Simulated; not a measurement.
# O5Li5Bi, r2SCAN: a self-consistent calculation at fixed positions

Program: an electronic-structure code (development build), plane waves with its own PAW datasets. The cell is strained, with displaced atoms. It was generated, and needn't be a real material.

## Input

Lengths are in Å, energies in eV and positions fractional. Keys for the starting density, mixing and convergence are left out.

```yaml
crystal:
  lattice:
    - [-0.026407, 4.367446, -0.012151]
    - [5.137725, -2.215439, 0.040114]
    - [2.00058, 0.003788, -5.611089]
  atoms:
    - { symbol: O, position: [0.502862, 0.999463, 0.926124] }
    - { symbol: O, position: [0.832127, 0.664329, 0.307032] }
    - { symbol: Li, position: [0.290106, 0.571352, 0.341449] }
    - { symbol: Bi, position: [0.000854, 0.000208, 0.991544] }
    - { symbol: Li, position: [0.707658, 0.429769, 0.658982] }
    - { symbol: O, position: [0.163518, 0.312824, 0.668346] }
    - { symbol: Li, position: [0.988273, 0.980445, 0.45859] }
    - { symbol: Li, position: [0.667224, 0.337831, 0.147464] }
    - { symbol: O, position: [0.855965, 0.697627, 0.812803] }
    - { symbol: O, position: [0.124612, 0.271336, 0.162768] }
    - { symbol: Li, position: [0.299229, 0.591764, 0.862055] }
kpoints:
  mp_grid: { grid: [5, 4, 3], shift: [0.0, 0.0, 0.5] }
magnetization:
  spin_polarized: false
scf:
  occupations: { method: gaussian, width: 0.1232 }
  lower_state_search: "off"
hamiltonian:
  pseudopotentials: { kind: paw }
  xc: r2scan
basis:
  ecutwfc: 500
```

## Result

- Free energy: -16285.1297 eV per cell, -1480.4663 eV per atom (its zero depends on the PAW datasets)
- Energy extrapolated to zero smearing: -16285.1297 eV per cell
- Valence electrons: 60
- k-points at the start of the run: 31
- Spin: not polarised

Electrons near each atom are the smooth valence density's integral over a sphere (radii in Å: O 0.95, Li 1.40, Bi 1.40). The spheres may overlap, only waves up to 11 Å⁻¹ are summed, and the values aren't ionic charges.

| Atom | Electrons |
|---|---|
| O 1 | 5.65 |
| O 2 | 5.68 |
| Li 3 | 2.99 |
| Bi 4 | 13.16 |
| Li 5 | 3.30 |
| O 6 | 5.69 |
| Li 7 | 3.22 |
| Li 8 | 2.84 |
| O 9 | 5.67 |
| O 10 | 5.77 |
| Li 11 | 3.15 |

Long-wave Fourier components of the smooth valence density, as the integral over the cell of the density times exp(-iG·r), in electrons:

| h k l | d, Å | Re | Im |
|---|---|---|---|
| 0 0 1 | 5.624 | 15.4 | 2.67 |
| 0 1 0 | 4.838 | 3.92 | -0.97 |
| 0 1 1 | 4.467 | 13.2 | 1.13 |
| 1 -1 0 | 4.001 | 16.3 | -0.44 |
| 1 0 0 | 3.961 | 16.3 | 0.54 |
| 1 -1 -1 | 3.483 | 2.14 | 2.09 |
| 1 0 1 | 3.475 | 3.62 | -2.30 |
| 0 1 -1 | 3.185 | 12.9 | -1.92 |
| 1 -1 1 | 3.075 | 1.72 | -1.31 |
| 1 0 -1 | 3.044 | 1.57 | 2.09 |
| 0 1 2 | 2.878 | 0.35 | 2.78 |
| 0 0 2 | 2.812 | -1.61 | 3.41 |
| 1 -2 -1 | 2.650 | 1.73 | 2.49 |
| 1 1 1 | 2.624 | 0.69 | -2.92 |

This state isn't known to be the ground state.
